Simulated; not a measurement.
# O4IPrBiHg, PBE: a self-consistent calculation at fixed positions

Program: an electronic-structure code (development build), plane waves with its own PAW datasets. The cell is a crystal's, with a point defect. It was generated, and needn't be a real material.

## Input

Lengths are in Å, energies in eV and positions fractional. Keys for the starting density, mixing and convergence are left out.

```yaml
crystal:
  lattice:
    - [3.85597, -0.03259, 0.035493]
    - [-0.03259, 3.938946, -0.029557]
    - [0.086019, -0.071632, 9.492378]
  atoms:
    - { symbol: O, position: [0.469785, 0.987577, 0.855564] }
    - { symbol: O, position: [0.007926, 0.512651, 0.862534] }
    - { symbol: O, position: [0.513915, 0.979386, 0.169424] }
    - { symbol: O, position: [0.038254, 0.511161, 0.149412] }
    - { symbol: I, position: [0.021389, 0.031442, 0.499212] }
    - { symbol: Pr, position: [0.002512, 0.99452, 0.003564] }
    - { symbol: Bi, position: [0.501402, 0.491291, 0.725645] }
    - { symbol: Hg, position: [0.499357, 0.4875, 0.257915] }
kpoints:
  mp_grid: { grid: [5, 5, 2], shift: [0.5, 0.0, 0.0] }
magnetization:
  spin_polarized: false
scf:
  occupations: { method: fermi_dirac }
  lower_state_search: "off"
hamiltonian:
  pseudopotentials: { kind: paw }
  xc: pbe
basis:
  ecutwfc: 420
```

## Result

- Free energy: -42928.3122 eV per cell, -5366.0390 eV per atom (its zero depends on the PAW datasets)
- Energy extrapolated to zero smearing: -42928.1289 eV per cell
- Valence electrons: 89
- k-points at the start of the run: 26
- Spin: not polarised

Electrons near each atom are the smooth valence density's integral over a sphere (radii in Å: O 0.95, I 1.40, Pr 1.40, Bi 1.40, Hg 1.40). The spheres may overlap, only waves up to 11 Å⁻¹ are summed, and the values aren't ionic charges.

| Atom | Electrons |
|---|---|
| O 1 | 5.66 |
| O 2 | 5.66 |
| O 3 | 5.62 |
| O 4 | 5.63 |
| I 5 | 15.09 |
| Pr 6 | 10.45 |
| Bi 7 | 12.62 |
| Hg 8 | 18.70 |

Long-wave Fourier components of the smooth valence density, as its integral over the cell times exp(-iG·r), in electrons:

| h k l | d, Å | Re | Im |
|---|---|---|---|
| 0 0 1 | 9.490 | 6.38 | -6.45 |
| 0 0 2 | 4.745 | -11.0 | -1.18 |
| 0 1 0 | 3.938 | -5.00 | -2.04 |
| 1 0 0 | 3.855 | -4.88 | -3.70 |
| 0 1 -1 | 3.657 | -2.58 | -0.96 |
| 0 1 1 | 3.619 | -3.35 | 8.37 |
| 1 0 1 | 3.594 | -1.47 | 5.41 |
| 1 0 -1 | 3.549 | -1.92 | -4.98 |
| 0 0 3 | 3.163 | -16.3 | 8.05 |
| 0 1 -2 | 3.053 | 34.4 | -2.38 |
| 1 0 2 | 3.019 | 37.5 | -0.39 |
| 0 1 2 | 3.009 | 34.1 | 0.44 |
| 1 0 -2 | 2.966 | 36.1 | -1.85 |
| 1 -1 0 | 2.778 | 16.2 | 0.04 |

This state isn't known to be the ground state.
